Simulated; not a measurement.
# LaFeGe3, BLYP with spin-orbit coupling: a self-consistent calculation at fixed positions

Program: an electronic-structure code (development build), plane waves with its own PAW datasets. The cell matches entry 2204979 of the Crystallography Open Database, at 1.018 times its volume per atom.

## Input

Lengths are in Å, energies in eV and positions fractional. Keys for the starting density, mixing and convergence are left out.

```yaml
crystal:
  lattice:
    - [0.0, 4.392335, 0.0]
    - [4.392335, 0.0, 0.0]
    - [2.196167, 2.196167, -5.016376]
  atoms:
    - { symbol: La, position: [0.0, 0.0, 0.0] }
    - { symbol: Fe, position: [0.6636, 0.6636, 0.6728] }
    - { symbol: Ge, position: [0.43307, 0.43307, 0.13386] }
    - { symbol: Ge, position: [0.75686, 0.25686, 0.48628] }
    - { symbol: Ge, position: [0.25686, 0.75686, 0.48628] }
kpoints:
  mp_grid: { grid: [5, 5, 4], shift: [0.0, 0.0, 0.5] }
magnetization:
  noncollinear: true
  spin_orbit: true
scf:
  occupations: { method: gaussian, width: 0.0515 }
hamiltonian:
  pseudopotentials: { kind: paw_fr }
  xc: blyp
basis:
  ecutwfc: 420
```

## Result

- Free energy: -23680.6479 eV per cell, -4736.1296 eV per atom (its zero depends on the PAW datasets)
- Energy extrapolated to zero smearing: -23680.6452 eV per cell
- Valence electrons: 69
- k-points at the start of the run: 30
- Spin: spinor wavefunctions, with every site's spin moment under 0.01 μB

Electrons near each atom are the smooth valence density's integral over a sphere (radii in Å: La 1.40, Fe 1.40, Ge 1.40). The spheres may overlap, only waves up to 11 Å⁻¹ are summed, and the values aren't ionic charges.

| Atom | Electrons |
|---|---|
| La 1 | 8.29 |
| Fe 2 | 16.01 |
| Ge 3 | 13.06 |
| Ge 4 | 13.09 |
| Ge 5 | 13.09 |

Long-wave Fourier components of the smooth valence density, as its integral over the cell times exp(-iG·r), in electrons:

| h k l | d, Å | Re | Im |
|---|---|---|---|
| 0 0 1 | 5.016 | -15.1 | 1.45 |
| 0 1 0 | 4.024 | -11.1 | 6.81 |
| 0 1 1 | 4.024 | -11.1 | -6.81 |
| 1 0 0 | 4.024 | -11.1 | 6.81 |
| 1 0 1 | 4.024 | -11.1 | -6.81 |
| 1 1 1 | 3.106 | 6.06 | 0.00 |
| 1 -1 0 | 3.106 | 6.06 | 0.00 |
| 0 1 2 | 2.661 | 11.1 | 7.99 |
| 1 0 -1 | 2.661 | 11.1 | -7.99 |
| 0 1 -1 | 2.661 | 11.1 | -7.99 |
| 1 0 2 | 2.661 | 11.1 | 7.99 |
| 1 1 0 | 2.641 | 22.0 | -4.23 |
| 1 -1 1 | 2.641 | 22.0 | 4.23 |
| 1 -1 -1 | 2.641 | 22.0 | -4.23 |

This state isn't known to be the ground state.
